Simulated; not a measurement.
# FeGaF5, r2SCAN with spin-orbit coupling: a self-consistent calculation at fixed positions

Program: an electronic-structure code (development build), plane waves with its own PAW datasets. The cell is a known structure type with other elements put in, at an estimated volume. It was generated, and needn't be a real material.

## Input

Lengths are in Å, energies in eV and positions fractional. Keys for the starting density, mixing and convergence are left out.

```yaml
crystal:
  lattice:
    - [0.0, 0.0, 3.618585]
    - [3.778336, -3.154844, 1.809292]
    - [3.778336, 3.154844, -1.809292]
  atoms:
    - { symbol: Fe, position: [0.0, 0.0, 0.0], spin: 4, spin_axis: [0.72047, 0.60158, -0.345] }
    - { symbol: Ga, position: [0.0, 0.5, 0.5] }
    - { symbol: F, position: [0.0, 0.742, 0.742] }
    - { symbol: F, position: [0.0, 0.258, 0.258] }
    - { symbol: F, position: [0.5, 0.5, 0.5] }
    - { symbol: F, position: [0.709, 0.791, 0.209] }
    - { symbol: F, position: [0.291, 0.209, 0.791] }
kpoints:
  mp_grid: { grid: [6, 4, 4], shift: [0.0, 0.5, 0.5] }
magnetization:
  noncollinear: true
  spin_orbit: true
scf:
  occupations: { method: gaussian, width: 0.0614 }
hamiltonian:
  pseudopotentials: { kind: paw_fr }
  xc: r2scan
basis:
  ecutwfc: 500
```

## Result

- Free energy: -12324.8363 eV per cell, -1760.6909 eV per atom (its zero depends on the PAW datasets)
- Energy extrapolated to zero smearing: -12324.8363 eV per cell
- Valence electrons: 64
- k-points at the start of the run: 48
- Spin: spinor wavefunctions
- Total spin moment of the cell: about (2.9, 2.4, -1.4) μB

Electrons near each atom are the smooth valence density's integral over a sphere (radii in Å: Fe 1.40, Ga 1.40, F 0.96). The spheres may overlap, only waves up to 11 Å⁻¹ are summed, and the values aren't ionic charges. The spin moments are the program's own, under a smooth weight round each atom that overlaps its neighbours', so an atom can show some of a neighbour's spin and they needn't add up to the total.

| Atom | Electrons | Spin moment (x, y, z), μB |
|---|---|---|
| Fe 1 | 15.16 | 2.55, 2.13, -1.22 |
| Ga 2 | 14.10 | 0.01, 0.01, -0.01 |
| F 3 | 6.81 | 0.17, 0.14, -0.08 |
| F 4 | 6.81 | 0.17, 0.14, -0.08 |
| F 5 | 6.87 | 0.00, 0.00, 0.00 |
| F 6 | 6.79 | 0.10, 0.09, -0.05 |
| F 7 | 6.79 | 0.10, 0.09, -0.05 |

Long-wave Fourier components of the smooth valence density, as its integral over the cell times exp(-iG·r), in electrons:

| h k l | d, Å | Re | Im |
|---|---|---|---|
| 0 0 1 | 4.843 | -1.01 | 0.00 |
| 0 1 0 | 4.843 | -1.01 | 0.00 |
| 0 1 1 | 3.778 | 28.4 | 0.00 |
| 1 0 -1 | 3.264 | -3.84 | 0.00 |
| 1 1 0 | 3.264 | -3.84 | 0.00 |
| 0 1 -1 | 3.155 | 27.7 | 0.00 |
| 1 0 0 | 3.139 | 23.4 | 0.00 |
| 1 1 -1 | 3.139 | 23.4 | 0.00 |
| 0 0 2 | 2.422 | 4.78 | 0.00 |
| 0 2 0 | 2.422 | 4.78 | 0.00 |
| 1 1 1 | 2.414 | 1.16 | 0.00 |
| 1 -1 -1 | 2.414 | 1.15 | 0.00 |
| 1 0 -2 | 2.414 | 1.16 | 0.00 |
| 1 2 0 | 2.414 | 1.15 | 0.00 |

This state isn't known to be the ground state.
